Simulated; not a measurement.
# K4Ni3, a composed functional: a self-consistent calculation at fixed positions

Program: an electronic-structure code (development build), plane waves with its own PAW datasets. The cell is a known structure type with other elements put in, at an estimated volume. It was generated, and needn't be a real material.

## Input

Lengths are in Å, energies in eV and positions fractional. Keys for the starting density, mixing and convergence are left out.

```yaml
crystal:
  lattice:
    - [4.05693346, 0.0, 0.0]
    - [-2.02846724, 3.51340814, 0.0]
    - [0.0, -2.34226939, 12.00057939]
  atoms:
    - { symbol: K, position: [0.443, 0.886, 0.329] }
    - { symbol: K, position: [0.557, 0.114, 0.671] }
    - { symbol: Ni, position: [0.0, 0.0, 0.0] }
    - { symbol: Ni, position: [0.146, 0.292, 0.438] }
    - { symbol: Ni, position: [0.854, 0.708, 0.562] }
    - { symbol: K, position: [0.295, 0.59, 0.885] }
    - { symbol: K, position: [0.705, 0.41, 0.115] }
kpoints:
  mp_grid: { grid: [5, 5, 2], shift: [0.0, 0.0, 0.0] }
magnetization:
  spin_polarized: false
scf:
  occupations: { method: fermi_dirac, width: 0.0132 }
  lower_state_search: "off"
hamiltonian:
  pseudopotentials: { kind: paw }
  xc: { exchange: rpbe, correlation: pbe }
basis:
  ecutwfc: 420
```

## Result

- Free energy: -23693.9823 eV per cell, -3384.8546 eV per atom (its zero depends on the PAW datasets)
- Energy extrapolated to zero smearing: -23693.9801 eV per cell
- Valence electrons: 90
- k-points at the start of the run: 18
- Spin: not polarised

Electrons near each atom are the smooth valence density's integral over a sphere (radii in Å: K 1.40, Ni 1.38). The spheres may overlap, only waves up to 11 Å⁻¹ are summed, and the values aren't ionic charges.

| Atom | Electrons |
|---|---|
| K 1 | 8.00 |
| K 2 | 8.00 |
| Ni 3 | 17.50 |
| Ni 4 | 17.24 |
| Ni 5 | 17.24 |
| K 6 | 8.01 |
| K 7 | 8.01 |

Long-wave Fourier components of the smooth valence density, as its integral over the cell times exp(-iG·r), in electrons:

| h k l | d, Å | Re | Im |
|---|---|---|---|
| 0 0 1 | 12.001 | -10.3 | 0.00 |
| 0 0 2 | 6.000 | 34.5 | 0.00 |
| 0 0 3 | 4.000 | 8.93 | 0.00 |
| 0 1 -1 | 3.497 | 18.7 | 0.00 |
| 1 0 0 | 3.497 | 18.7 | 0.00 |
| 1 -1 0 | 3.497 | 18.7 | 0.00 |
| 0 1 0 | 3.448 | 6.02 | 0.00 |
| 1 -1 1 | 3.448 | 6.02 | 0.00 |
| 1 0 -1 | 3.448 | 6.02 | 0.00 |
| 0 1 -2 | 3.273 | -4.15 | 0.00 |
| 1 -1 -1 | 3.273 | -4.15 | 0.00 |
| 1 0 1 | 3.273 | -4.15 | 0.00 |
| 0 1 1 | 3.158 | 2.40 | 0.00 |
| 1 -1 2 | 3.158 | 2.40 | 0.00 |

This state isn't known to be the ground state.
